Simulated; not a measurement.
# O3VCu, r2SCAN: a self-consistent calculation at fixed positions

Program: an electronic-structure code (development build), plane waves with its own PAW datasets. The cell matches entry 1526340 of the Crystallography Open Database, at 0.994 times its volume per atom.

## Input

Lengths are in Å, energies in eV and positions fractional. Keys for the starting density, mixing and convergence are left out.

```yaml
crystal:
  lattice:
    - [4.95384007, 0.0, 0.0]
    - [2.36899445, 4.84214268, 0.0]
    - [-2.40104484, 1.14420474, 4.12095912]
  atoms:
    - { symbol: O, position: [0.3546, 0.2248, 0.9717] }
    - { symbol: V, position: [0.2087, 0.9368, 0.852] }
    - { symbol: O, position: [0.0112, 0.7636, 0.5628] }
    - { symbol: O, position: [0.2734, 0.7679, 0.2073] }
    - { symbol: Cu, position: [0.2214, 0.429, 0.3612] }
kpoints:
  mp_grid: { grid: [5, 4, 5], shift: [0.0, 0.5, 0.0] }
magnetization:
  spin_polarized: true
scf:
  occupations: { method: cold, width: 0.0159 }
hamiltonian:
  pseudopotentials: { kind: paw }
  xc: r2scan
basis:
  ecutwfc: 500
```

## Result

- Free energy: -11249.2127 eV per cell, -2249.8425 eV per atom (its zero depends on the PAW datasets)
- Energy extrapolated to zero smearing: -11249.2127 eV per cell
- Valence electrons: 50
- k-points at the start of the run: 50
- Spin: collinear
- Total spin moment of the cell: about 0.0 μB

Electrons near each atom are the smooth valence density's integral over a sphere (radii in Å: O 0.95, V 1.40, Cu 1.40). The spheres may overlap, only waves up to 11 Å⁻¹ are summed, and the values aren't ionic charges. The spin moments are the program's own, from other spheres that don't overlap.

| Atom | Electrons | Spin moment, μB |
|---|---|---|
| O 1 | 5.45 | -0.26 |
| V 2 | 12.77 | 0.67 |
| O 3 | 5.55 | -0.23 |
| O 4 | 5.56 | -0.23 |
| Cu 5 | 17.89 | -0.35 |

Long-wave Fourier components of the smooth valence density, as the integral over the cell of the density times exp(-iG·r), in electrons:

| h k l | d, Å | Re | Im |
|---|---|---|---|
| 0 1 0 | 4.666 | -3.64 | 2.26 |
| 0 0 1 | 4.121 | -2.78 | -6.70 |
| 1 0 -1 | 4.081 | 0.19 | -2.62 |
| 1 1 0 | 4.081 | -2.27 | 11.8 |
| 1 0 0 | 3.739 | 6.41 | -33.7 |
| 1 1 -1 | 3.618 | -6.37 | -21.2 |
| 0 1 1 | 3.604 | 10.3 | 15.3 |
| 0 1 -1 | 2.746 | 16.7 | -16.2 |
| 1 -1 -1 | 2.716 | -20.0 | -13.2 |
| 1 2 0 | 2.668 | 17.4 | -1.51 |
| 1 1 1 | 2.488 | 14.6 | -6.76 |
| 2 1 -1 | 2.476 | -13.1 | -4.30 |
| 1 0 -2 | 2.452 | -18.1 | 3.53 |
| 1 -1 0 | 2.391 | 1.34 | -0.64 |

This state isn't known to be the ground state.
